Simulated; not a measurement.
# Cu2O7H4ScTi, PBE: a self-consistent calculation at fixed positions

Program: an electronic-structure code (development build), plane waves with its own PAW datasets. The cell is a stack of two films. It was generated, and needn't be a real material.

## Input

Lengths are in Å, energies in eV and positions fractional. Keys for the starting density, mixing and convergence are left out.

```yaml
crystal:
  lattice:
    - [3.258484, 0.019926, -0.021289]
    - [0.031461, 5.072644, -0.0114]
    - [-0.051178, -0.017357, 7.874416]
  atoms:
    - { symbol: Cu, position: [0.204783, 0.760359, 0.550515] }
    - { symbol: Cu, position: [0.72008, 0.274117, 0.381499] }
    - { symbol: O, position: [0.210535, 0.755372, 0.10272] }
    - { symbol: O, position: [0.232097, 0.255149, 0.243726] }
    - { symbol: O, position: [0.718782, 0.815168, 0.412754] }
    - { symbol: O, position: [0.21731, 0.320616, 0.523738] }
    - { symbol: H, position: [0.210274, 0.613765, 0.159702] }
    - { symbol: H, position: [0.202087, 0.104456, 0.170539] }
    - { symbol: H, position: [0.712424, 0.82465, 0.291801] }
    - { symbol: H, position: [0.722098, 0.309302, 0.056404] }
    - { symbol: Sc, position: [0.632442, 0.429132, 0.895696] }
    - { symbol: Ti, position: [0.131192, 0.941587, 0.904752] }
    - { symbol: O, position: [0.62523, 0.94192, 0.892978] }
    - { symbol: O, position: [0.126198, 0.698656, 0.70906] }
    - { symbol: O, position: [0.136617, 0.199049, 0.719163] }
kpoints:
  mp_grid: { grid: [6, 4, 3], shift: [0.5, 0.0, 0.5] }
magnetization:
  spin_polarized: false
scf:
  occupations: { method: fermi_dirac }
  lower_state_search: "off"
hamiltonian:
  pseudopotentials: { kind: paw }
  xc: pbe
basis:
  ecutwfc: 420
```

## Result

- Free energy: -21907.7754 eV per cell, -1460.5184 eV per atom (its zero depends on the PAW datasets)
- Energy extrapolated to zero smearing: -21907.6894 eV per cell
- Valence electrons: 107
- k-points at the start of the run: 36
- Spin: not polarised

Electrons near each atom are the smooth valence density's integral over a sphere (radii in Å: Cu 1.40, O 0.95, H 0.66, Sc 1.40, Ti 1.40). The spheres may overlap, only waves up to 11 Å⁻¹ are summed, and the values aren't ionic charges.

| Atom | Electrons |
|---|---|
| Cu 1 | 21.32 |
| Cu 2 | 18.93 |
| O 3 | 6.03 |
| O 4 | 5.84 |
| O 5 | 5.87 |
| O 6 | 5.50 |
| H 7 | 1.42 |
| H 8 | 1.09 |
| H 9 | 1.09 |
| H 10 | 0.85 |
| Sc 11 | 9.85 |
| Ti 12 | 13.90 |
| O 13 | 6.13 |
| O 14 | 6.66 |
| O 15 | 5.59 |

Long-wave Fourier components of the smooth valence density, as its integral over the cell times exp(-iG·r), in electrons:

| h k l | d, Å | Re | Im |
|---|---|---|---|
| 0 0 1 | 7.874 | -15.9 | 6.26 |
| 0 1 0 | 5.072 | 4.80 | 1.88 |
| 0 1 -1 | 4.273 | 21.6 | -2.79 |
| 0 1 1 | 4.256 | -9.35 | 4.88 |
| 0 0 2 | 3.937 | 14.2 | 18.9 |
| 1 0 0 | 3.258 | 6.77 | -12.5 |
| 0 1 -2 | 3.117 | -19.6 | 9.50 |
| 0 1 2 | 3.104 | 22.0 | 19.2 |
| 1 0 -1 | 3.025 | -18.5 | -3.71 |
| 1 0 1 | 2.997 | 10.1 | 9.28 |
| 1 1 0 | 2.757 | 27.1 | 2.65 |
| 1 -1 0 | 2.726 | -17.2 | -13.4 |
| 0 0 3 | 2.625 | -5.51 | 6.59 |
| 1 1 -1 | 2.613 | -7.15 | -9.44 |

This state isn't known to be the ground state.
